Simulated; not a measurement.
# Se6Bi4, r2SCAN: a self-consistent calculation at fixed positions

Program: an electronic-structure code (development build), plane waves with its own PAW datasets. The cell is a slab in vacuum. It was generated, and needn't be a real material.

## Input

Lengths are in Å, energies in eV and positions fractional. Keys for the starting density, mixing and convergence are left out.

```yaml
crystal:
  lattice:
    - [3.928566, 0.0, 0.0]
    - [-1.987403, -9.270645, 0.0]
    - [0.0, 0.0, 23.18194442]
  atoms:
    - { symbol: Se, position: [0.064083, 0.625067, 0.389047] }
    - { symbol: Se, position: [0.559085, 0.67452, 0.5444601] }
    - { symbol: Se, position: [0.482071, 0.418456, 0.44919153] }
    - { symbol: Se, position: [0.976731, 0.470961, 0.60506295] }
    - { symbol: Se, position: [0.780196, 0.0271, 0.43160801] }
    - { symbol: Se, position: [0.314682, 0.065614, 0.5696532] }
    - { symbol: Bi, position: [0.361696, 0.203856, 0.36666467] }
    - { symbol: Bi, position: [0.877223, 0.248909, 0.51423341] }
    - { symbol: Bi, position: [0.185102, 0.849724, 0.47543949] }
    - { symbol: Bi, position: [0.673308, 0.887455, 0.63333533] }
kpoints:
  mp_grid: { grid: [5, 2, 1], shift: [0.0, 0.0, 0.0] }
magnetization:
  spin_polarized: false
scf:
  occupations: { method: fermi_dirac, width: 0.0551 }
  lower_state_search: "off"
hamiltonian:
  pseudopotentials: { kind: paw }
  xc: r2scan
efield:
  axis: 3
  dipole_correction: true
  amplitude: 0.014
basis:
  ecutwfc: 500
```

## Result

- Free energy: -82511.2236 eV per cell, -8251.1224 eV per atom (its zero depends on the PAW datasets)
- Energy extrapolated to zero smearing: -82511.1918 eV per cell
- Valence electrons: 156
- k-points at the start of the run: 6
- Spin: not polarised

Electrons near each atom are the smooth valence density's integral over a sphere (radii in Å: Se 1.40, Bi 1.40). The spheres may overlap, only waves up to 11 Å⁻¹ are summed, and the values aren't ionic charges.

| Atom | Electrons |
|---|---|
| Se 1 | 14.73 |
| Se 2 | 14.79 |
| Se 3 | 14.84 |
| Se 4 | 14.71 |
| Se 5 | 15.09 |
| Se 6 | 15.01 |
| Bi 7 | 12.70 |
| Bi 8 | 12.73 |
| Bi 9 | 12.75 |
| Bi 10 | 12.66 |

Long-wave Fourier components of the smooth valence density, as its integral over the cell times exp(-iG·r), in electrons:

| h k l | d, Å | Re | Im |
|---|---|---|---|
| 0 0 1 | 23.182 | -133 | -1.91 |
| 0 0 2 | 11.591 | 76.8 | 2.88 |
| 0 1 0 | 9.271 | 5.27 | -1.37 |
| 0 1 1 | 8.608 | -13.5 | 4.48 |
| 0 1 -1 | 8.608 | 4.78 | -1.85 |
| 0 0 3 | 7.727 | -16.3 | -2.64 |
| 0 1 2 | 7.240 | 13.7 | -4.79 |
| 0 1 -2 | 7.240 | -8.17 | 2.18 |
| 0 1 3 | 5.936 | -7.37 | 2.14 |
| 0 1 -3 | 5.936 | 2.08 | 0.98 |
| 0 0 4 | 5.795 | -22.9 | 1.72 |
| 0 1 4 | 4.914 | 0.98 | 1.36 |
| 0 1 -4 | 4.914 | 7.65 | -5.12 |
| 0 0 5 | 4.636 | 32.2 | -0.99 |

This state isn't known to be the ground state.
